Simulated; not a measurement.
# LaO3Mn, a composed functional: a self-consistent calculation at fixed positions

Program: an electronic-structure code (development build), plane waves with its own PAW datasets. The cell is strained, with displaced atoms. It was generated, and needn't be a real material.

## Input

Lengths are in Å, energies in eV and positions fractional. Keys for the starting density, mixing and convergence are left out.

```yaml
crystal:
  lattice:
    - [3.889886, -0.145756, -0.034227]
    - [-0.145756, 4.131543, 0.046189]
    - [-0.034227, 0.046189, 3.729553]
  atoms:
    - { symbol: La, position: [0.028745, 0.017837, 0.008207] }
    - { symbol: O, position: [0.437641, 0.534602, 0.985181] }
    - { symbol: O, position: [0.019276, 0.541173, 0.511135] }
    - { symbol: O, position: [0.496701, 0.972886, 0.466728] }
    - { symbol: Mn, position: [0.501092, 0.459782, 0.543463], spin: 4.5 }
kpoints:
  mp_grid: { grid: [3, 3, 3], shift: [0, 0, 0] }
magnetization:
  spin_polarized: true
scf:
  occupations: { method: cold, width: 0.1264 }
hamiltonian:
  pseudopotentials: { kind: paw }
  xc:
    exchange: hjs_pbesol
    correlation: pbesol
    exx: { coeff: 0.291, omega: 0.168 }
basis:
  ecutwfc: 420
```

## Result

The hybrid ran on the mesh above. Its free energy and density were then corrected to a 5×5×5 mesh, by adding the change that a PBEsol run showed between the two meshes.

- Free energy: -11765.6550 eV per cell, -2353.1310 eV per atom (its zero depends on the PAW datasets)
- Valence electrons: 44
- k-points at the start of the run: 14
- Spin: collinear
- Total spin moment of the cell: about 3.9 μB

Electrons near each atom are the smooth valence density's integral over a sphere (radii in Å: La 1.40, O 0.95, Mn 1.40). The spheres may overlap, only waves up to 11 Å⁻¹ are summed, and the values aren't ionic charges. The spin moments are the program's own, from other spheres that don't overlap.

| Atom | Electrons | Spin moment, μB |
|---|---|---|
| La 1 | 8.05 | 0.01 |
| O 2 | 5.82 | 0.03 |
| O 3 | 5.73 | 0.02 |
| O 4 | 5.72 | 0.13 |
| Mn 5 | 15.51 | 3.04 |

Long-wave Fourier components of the smooth valence density, as the integral over the cell of the density times exp(-iG·r), in electrons:

| h k l | d, Å | Re | Im |
|---|---|---|---|
| 0 1 0 | 4.122 | -10.5 | -0.27 |
| 1 0 0 | 3.882 | -10.8 | -3.66 |
| 0 0 1 | 3.728 | -10.6 | 2.58 |
| 1 -1 0 | 2.934 | 8.31 | -0.26 |
| 0 1 1 | 2.797 | 9.01 | -3.25 |
| 0 1 -1 | 2.735 | 7.53 | 5.37 |
| 1 1 0 | 2.729 | 8.53 | 2.90 |
| 1 0 -1 | 2.712 | 8.46 | 0.28 |
| 1 0 1 | 2.667 | 8.55 | -3.61 |
| 1 -1 -1 | 2.339 | 4.05 | 1.12 |
| 1 -1 1 | 2.274 | 4.80 | 6.86 |
| 1 1 1 | 2.206 | 3.27 | 0.34 |
| 1 1 -1 | 2.199 | 4.95 | -5.41 |
| 0 2 0 | 2.061 | 16.8 | 1.54 |

This state isn't known to be the ground state. The atoms' spin moments are those before the correction to the finer mesh.
